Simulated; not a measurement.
# Pr2Pt4, r2SCAN +U: a self-consistent calculation at fixed positions

Program: an electronic-structure code (development build), plane waves with its own PAW datasets. The cell matches entry 1538203 of the Crystallography Open Database, at 1.028 times its volume per atom.

## Input

Lengths are in Å, energies in eV and positions fractional. Keys for the starting density, mixing and convergence are left out.

```yaml
crystal:
  lattice:
    - [0.0, 3.88982346, 3.88982346]
    - [3.88982346, 0.0, 3.88982346]
    - [3.88982346, 3.88982346, 0.0]
  atoms:
    - { symbol: Pr, position: [0.0, 0.0, 0.0], spin: 2.0 }
    - { symbol: Pr, position: [0.25, 0.25, 0.25], spin: 2.0 }
    - { symbol: Pt, position: [0.625, 0.625, 0.625] }
    - { symbol: Pt, position: [0.125, 0.625, 0.625] }
    - { symbol: Pt, position: [0.625, 0.625, 0.125] }
    - { symbol: Pt, position: [0.625, 0.125, 0.625] }
kpoints:
  mp_grid: { grid: [4, 4, 4], shift: [0.0, 0.0, 0.0] }
magnetization:
  spin_polarized: true
scf:
  occupations: { method: fermi_dirac }
hamiltonian:
  pseudopotentials: { kind: paw }
  xc: r2scan
  hubbard: { projectors: atomic, sites: [{ species: Pr, l: f, u_eff: 4.32 }] }
basis:
  ecutwfc: 500
```

## Result

- Free energy: -64050.3419 eV per cell, -10675.0570 eV per atom (its zero depends on the PAW datasets)
- Energy extrapolated to zero smearing: -64050.2854 eV per cell
- Valence electrons: 98
- k-points at the start of the run: 36 (the crystal's symmetry wasn't imposed)
- Spin: collinear
- Total spin moment of the cell: about 4.4 μB

Electrons near each atom are the smooth valence density's integral over a sphere (radii in Å: Pr 1.40, Pt 1.40). The spheres may overlap, only waves up to 11 Å⁻¹ are summed, and the values aren't ionic charges. The spin moments are the program's own, from other spheres that don't overlap.

| Atom | Electrons | Spin moment, μB |
|---|---|---|
| Pr 1 | 10.41 | 2.11 |
| Pr 2 | 10.41 | 2.11 |
| Pt 3 | 17.10 | -0.03 |
| Pt 4 | 17.10 | -0.03 |
| Pt 5 | 17.10 | -0.04 |
| Pt 6 | 17.10 | -0.03 |

Long-wave Fourier components of the smooth valence density, as its integral over the cell times exp(-iG·r), in electrons:

| h k l | d, Å | Re | Im |
|---|---|---|---|
| 1 1 1 | 4.492 | -11.7 | -11.7 |
| 0 0 1 | 4.492 | -11.7 | 11.7 |
| 0 1 0 | 4.492 | -11.7 | 11.7 |
| 1 0 0 | 4.492 | -11.7 | 11.7 |
| 0 1 -1 | 2.751 | 9.58 | 0.00 |
| 1 0 -1 | 2.751 | 9.58 | 0.00 |
| 1 1 2 | 2.751 | 9.58 | 0.00 |
| 1 2 1 | 2.751 | 9.57 | 0.00 |
| 1 -1 0 | 2.751 | 9.57 | 0.00 |
| 2 1 1 | 2.751 | 9.57 | 0.00 |
| 0 1 2 | 2.346 | 15.3 | 15.3 |
| 0 2 1 | 2.346 | 15.2 | 15.2 |
| 1 0 2 | 2.346 | 15.3 | 15.3 |
| 1 2 2 | 2.346 | 15.2 | -15.2 |

This state isn't known to be the ground state. An open f shell has many self-consistent states, and a run often ends in a higher one.
